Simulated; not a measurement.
# P4Zn, revPBE: a self-consistent calculation at fixed positions

Program: an electronic-structure code (development build), plane waves with its own PAW datasets. The system is an isolated atom, molecule or cluster in a periodic box.

## Input

Lengths are in Å, energies in eV and positions fractional. Keys for the starting density, mixing and convergence are left out.

```yaml
crystal:
  lattice:
    - [14.971999, 0.0, 0.0]
    - [0.0, 14.512529, 0.0]
    - [0.0, 0.0, 14.583759]
  atoms:
    - { symbol: P, position: [0.488343961, 0.618147407, 0.620012448] }
    - { symbol: P, position: [0.370134068, 0.589311009, 0.379987552] }
    - { symbol: Zn, position: [0.483089155, 0.552349369, 0.482005696] }
    - { symbol: P, position: [0.629865932, 0.585408953, 0.411867319] }
    - { symbol: P, position: [0.48132949, 0.381852593, 0.499632422] }
kpoints:
  mp_grid: { grid: [1, 1, 1], shift: [0.0, 0.0, 0.0] }
magnetization:
  spin_polarized: false
scf:
  occupations: { method: fermi_dirac }
  lower_state_search: "off"
hamiltonian:
  pseudopotentials: { kind: paw }
  xc: revpbe
basis:
  ecutwfc: 420
```

## Result

- Free energy: -6343.3225 eV per cell, -1268.6645 eV per atom (its zero depends on the PAW datasets)
- Energy extrapolated to zero smearing: -6343.0496 eV per cell
- Valence electrons: 32
- k-points at the start of the run: 1
- Spin: not polarised

Electrons near each atom are the smooth valence density's integral over a sphere (radii in Å: P 1.39, Zn 1.40). The spheres may overlap, only waves up to 11 Å⁻¹ are summed, and the values aren't ionic charges.

| Atom | Electrons |
|---|---|
| P 1 | 3.94 |
| P 2 | 3.88 |
| Zn 3 | 11.53 |
| P 4 | 3.80 |
| P 5 | 3.80 |

Long-wave Fourier components of the smooth valence density, as its integral over the cell times exp(-iG·r), in electrons:

| h k l | d, Å | Re | Im |
|---|---|---|---|
| 1 0 0 | 14.972 | -27.8 | -2.15 |
| 0 0 1 | 14.584 | -27.5 | -3.84 |
| 0 1 0 | 14.512 | -26.3 | 8.76 |
| 1 0 1 | 10.447 | 23.7 | 3.57 |
| 1 0 -1 | 10.447 | 24.6 | -0.41 |
| 1 1 0 | 10.421 | 23.2 | -5.23 |
| 1 -1 0 | 10.421 | 22.6 | 8.75 |
| 0 1 1 | 10.287 | 24.0 | -2.98 |
| 0 1 -1 | 10.287 | 21.6 | -10.2 |
| 1 1 1 | 8.479 | -20.1 | 1.67 |
| 1 1 -1 | 8.479 | -20.3 | 6.30 |
| 1 -1 1 | 8.479 | -19.4 | -8.51 |
| 1 -1 -1 | 8.479 | -20.8 | -4.73 |
| 2 0 0 | 7.486 | 18.6 | 3.91 |

This state isn't known to be the ground state.
